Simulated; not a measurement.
# O8Cu4Sr4, PBE +U: a self-consistent calculation at fixed positions

Program: an electronic-structure code (development build), plane waves with its own PAW datasets. The cell matches entry 1525982 of the Crystallography Open Database, at 1.030 times its volume per atom.

## Input

Lengths are in Å, energies in eV and positions fractional. Keys for the starting density, mixing and convergence are left out.

```yaml
crystal:
  lattice:
    - [3.60765232, 0.0, 0.0]
    - [1.80382616, -8.24094039, -3.92276641]
    - [1.80382616, 8.24094039, -3.92276641]
  atoms:
    - { symbol: O, position: [0.125, 0.933, 0.817] }
    - { symbol: O, position: [0.625, 0.433, 0.317] }
    - { symbol: O, position: [0.375, 0.567, 0.683] }
    - { symbol: O, position: [0.875, 0.067, 0.183] }
    - { symbol: O, position: [0.125, 0.694, 0.056] }
    - { symbol: O, position: [0.625, 0.194, 0.556] }
    - { symbol: O, position: [0.375, 0.806, 0.444] }
    - { symbol: O, position: [0.875, 0.306, 0.944] }
    - { symbol: Cu, position: [0.125, 0.813, 0.937] }
    - { symbol: Cu, position: [0.625, 0.313, 0.437] }
    - { symbol: Cu, position: [0.375, 0.687, 0.563] }
    - { symbol: Cu, position: [0.875, 0.187, 0.063] }
    - { symbol: Sr, position: [0.125, 0.555, 0.195] }
    - { symbol: Sr, position: [0.625, 0.055, 0.695] }
    - { symbol: Sr, position: [0.375, 0.945, 0.305] }
    - { symbol: Sr, position: [0.875, 0.445, 0.805] }
kpoints:
  mp_grid: { grid: [6, 3, 3], shift: [0.5, 0.5, 0.5] }
magnetization:
  spin_polarized: true
scf:
  occupations: { method: fermi_dirac }
hamiltonian:
  pseudopotentials: { kind: paw }
  xc: pbe
  hubbard:
    projectors: all-electron-ortho-atomic
    sites: [{ species: Cu, l: d, u_eff: 3.66 }]
basis:
  ecutwfc: 420
```

## Result

- Free energy: -45221.0186 eV per cell, -2826.3137 eV per atom (its zero depends on the PAW datasets)
- Energy extrapolated to zero smearing: -45221.0173 eV per cell
- Valence electrons: 164
- k-points at the start of the run: 27 (the crystal's symmetry wasn't imposed)
- Spin: collinear
- Total spin moment of the cell: about 0.0 μB

Electrons near each atom are the smooth valence density's integral over a sphere (radii in Å: O 0.95, Cu 1.40, Sr 1.40). The spheres may overlap, only waves up to 11 Å⁻¹ are summed, and the values aren't ionic charges. The spin moments are the program's own, from other spheres that don't overlap.

| Atom | Electrons | Spin moment, μB |
|---|---|---|
| O 1 | 5.64 | 0.07 |
| O 2 | 5.64 | -0.07 |
| O 3 | 5.64 | -0.07 |
| O 4 | 5.64 | 0.07 |
| O 5 | 5.66 | 0.06 |
| O 6 | 5.66 | -0.06 |
| O 7 | 5.66 | -0.06 |
| O 8 | 5.66 | 0.06 |
| Cu 9 | 19.00 | 0.48 |
| Cu 10 | 19.00 | -0.48 |
| Cu 11 | 19.00 | -0.48 |
| Cu 12 | 19.00 | 0.48 |
| Sr 13 | 8.18 | 0.00 |
| Sr 14 | 8.18 | 0.00 |
| Sr 15 | 8.18 | 0.00 |
| Sr 16 | 8.18 | 0.00 |

Long-wave Fourier components of the smooth valence density, as its integral over the cell times exp(-iG·r), in electrons:

| h k l | d, Å | Re | Im |
|---|---|---|---|
| 0 1 -1 | 8.241 | 31.7 | 0.00 |
| 0 2 -2 | 4.120 | -5.00 | 0.00 |
| 0 0 2 | 3.542 | 28.2 | 0.00 |
| 0 2 0 | 3.542 | -28.2 | 0.00 |
| 1 0 1 | 3.524 | 74.2 | 0.00 |
| 1 1 0 | 3.524 | 74.2 | 0.00 |
| 1 2 -1 | 3.016 | 31.4 | 0.00 |
| 1 -1 2 | 3.016 | 31.4 | 0.00 |
| 0 1 -3 | 2.841 | 38.9 | 0.00 |
| 0 3 -1 | 2.841 | -38.9 | 0.00 |
| 0 3 -3 | 2.747 | -19.0 | 0.00 |
| 1 0 -1 | 2.622 | 44.0 | 0.00 |
| 1 1 2 | 2.622 | 44.0 | 0.00 |
| 1 2 1 | 2.622 | -44.0 | 0.00 |

This state isn't known to be the ground state.
